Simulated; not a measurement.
# Ru2Na2N4, PBEsol: a self-consistent calculation at fixed positions

Program: an electronic-structure code (development build), plane waves with its own PAW datasets. The cell is a known structure type with other elements put in, at an estimated volume. It was generated, and needn't be a real material.

## Input

Lengths are in Å, energies in eV and positions fractional. Keys for the starting density, mixing and convergence are left out.

```yaml
crystal:
  lattice:
    - [1.50320849, 0.86788039, 5.47580413]
    - [-1.50320849, 2.60363228, 0.0]
    - [1.50320849, 4.33938417, -5.47580413]
  atoms:
    - { symbol: Ru, position: [0.0, 0.5, 0.5], spin: 2, spin_axis: [0.04122, -0.2263, -0.97318] }
    - { symbol: Ru, position: [0.5, 0.5, 0.0], spin: 2, spin_axis: [-0.13944, 0.52153, 0.84176] }
    - { symbol: Na, position: [0.0, 0.0, 0.0] }
    - { symbol: Na, position: [0.5, 0.0, 0.5] }
    - { symbol: "N", position: [0.47, 0.235, 0.765] }
    - { symbol: "N", position: [0.97, 0.235, 0.265] }
    - { symbol: "N", position: [0.03, 0.765, 0.735] }
    - { symbol: "N", position: [0.53, 0.765, 0.235] }
kpoints:
  mp_grid: { grid: [4, 7, 4], shift: [0.5, 0.0, 0.5] }
magnetization:
  noncollinear: true
  spin_orbit: false
scf:
  occupations: { method: fermi_dirac }
hamiltonian:
  pseudopotentials: { kind: paw }
  xc: pbesol
basis:
  ecutwfc: 420
```

## Result

- Free energy: -16097.0007 eV per cell, -2012.1251 eV per atom (its zero depends on the PAW datasets)
- Energy extrapolated to zero smearing: -16096.9114 eV per cell
- Valence electrons: 70
- k-points at the start of the run: 56
- Spin: spinor wavefunctions, with every site's spin moment under 0.01 μB

Electrons near each atom are the smooth valence density's integral over a sphere (radii in Å: Ru 1.40, Na 1.40, N 1.02). The spheres may overlap, only waves up to 11 Å⁻¹ are summed, and the values aren't ionic charges.

| Atom | Electrons |
|---|---|
| Ru 1 | 15.65 |
| Ru 2 | 15.65 |
| Na 3 | 8.62 |
| Na 4 | 8.62 |
| N 5 | 4.84 |
| N 6 | 4.84 |
| N 7 | 4.84 |
| N 8 | 4.84 |

Long-wave Fourier components of the smooth valence density, as its integral over the cell times exp(-iG·r), in electrons:

| h k l | d, Å | Re | Im |
|---|---|---|---|
| 1 0 -1 | 5.476 | -15.8 | 0.00 |
| 2 0 -2 | 2.738 | 19.5 | 0.00 |
| 1 0 1 | 2.571 | -2.80 | 0.00 |
| 0 1 0 | 2.571 | -2.80 | 0.00 |
| 0 1 2 | 2.571 | -2.80 | 0.00 |
| 0 0 2 | 2.482 | 16.8 | 0.00 |
| 1 1 1 | 2.482 | 16.8 | 0.00 |
| 1 -1 -1 | 2.482 | 16.8 | 0.00 |
| 2 0 0 | 2.199 | 33.5 | 0.00 |
| 1 1 -1 | 2.199 | 33.5 | 0.00 |
| 1 -1 -3 | 2.199 | 33.5 | 0.00 |
| 2 1 0 | 2.041 | 2.60 | 0.00 |
| 2 -1 -2 | 2.041 | 2.59 | 0.00 |
| 1 0 -3 | 2.041 | 2.60 | 0.00 |

This state isn't known to be the ground state.
